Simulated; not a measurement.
# YB2Ru3, PBE: a self-consistent calculation at fixed positions

Program: an electronic-structure code (development build), plane waves with its own PAW datasets. The cell is strained, with displaced atoms. It was generated, and needn't be a real material.

## Input

Lengths are in Å, energies in eV and positions fractional. Keys for the starting density, mixing and convergence are left out.

```yaml
crystal:
  lattice:
    - [5.507149, -0.036844, -0.029774]
    - [-2.785482, 4.716763, -0.132262]
    - [-0.016449, -0.093869, 2.957292]
  atoms:
    - { symbol: "Y", position: [0.986058, 0.999636, 0.982502] }
    - { symbol: B, position: [0.322864, 0.648167, 0.052712] }
    - { symbol: B, position: [0.660993, 0.324136, 0.951082] }
    - { symbol: Ru, position: [0.482243, 0.014497, 0.600604] }
    - { symbol: Ru, position: [0.485214, 0.511896, 0.611382] }
    - { symbol: Ru, position: [0.989206, 0.462353, 0.558601] }
kpoints:
  mp_grid: { grid: [4, 4, 6], shift: [0.0, 0.0, 0.0] }
magnetization:
  spin_polarized: false
scf:
  occupations: { method: cold, width: 0.1431 }
  lower_state_search: "off"
hamiltonian:
  pseudopotentials: { kind: paw }
  xc: pbe
basis:
  ecutwfc: 420
```

## Result

- Free energy: -21796.8801 eV per cell, -3632.8133 eV per atom (its zero depends on the PAW datasets)
- Energy extrapolated to zero smearing: -21796.8786 eV per cell
- Valence electrons: 65
- k-points at the start of the run: 52
- Spin: not polarised

Electrons near each atom are the smooth valence density's integral over a sphere (radii in Å: Y 1.40, B 1.15, Ru 1.40). The spheres may overlap, only waves up to 11 Å⁻¹ are summed, and the values aren't ionic charges.

| Atom | Electrons |
|---|---|
| Y 1 | 9.10 |
| B 2 | 3.40 |
| B 3 | 3.92 |
| Ru 4 | 15.82 |
| Ru 5 | 15.77 |
| Ru 6 | 15.72 |

Long-wave Fourier components of the smooth valence density, as the integral over the cell of the density times exp(-iG·r), in electrons:

| h k l | d, Å | Re | Im |
|---|---|---|---|
| 1 -1 0 | 4.778 | -6.99 | 2.49 |
| 1 0 0 | 4.720 | -7.14 | -1.18 |
| 0 1 0 | 4.691 | -7.02 | -3.44 |
| 0 0 1 | 2.953 | -16.0 | 15.9 |
| 2 -1 0 | 2.753 | -2.04 | 2.14 |
| 1 -2 0 | 2.736 | -2.00 | -8.16 |
| 1 1 0 | 2.703 | -1.58 | -1.86 |
| 0 1 -1 | 2.573 | 8.99 | 4.68 |
| 1 0 -1 | 2.552 | 8.23 | 7.85 |
| 1 -1 1 | 2.537 | 11.1 | -2.63 |
| 1 -1 -1 | 2.487 | 10.6 | 1.37 |
| 1 0 1 | 2.458 | 8.18 | -5.35 |
| 0 1 1 | 2.431 | 10.9 | -0.91 |
| 2 -2 0 | 2.389 | 23.9 | 3.78 |

This state isn't known to be the ground state.
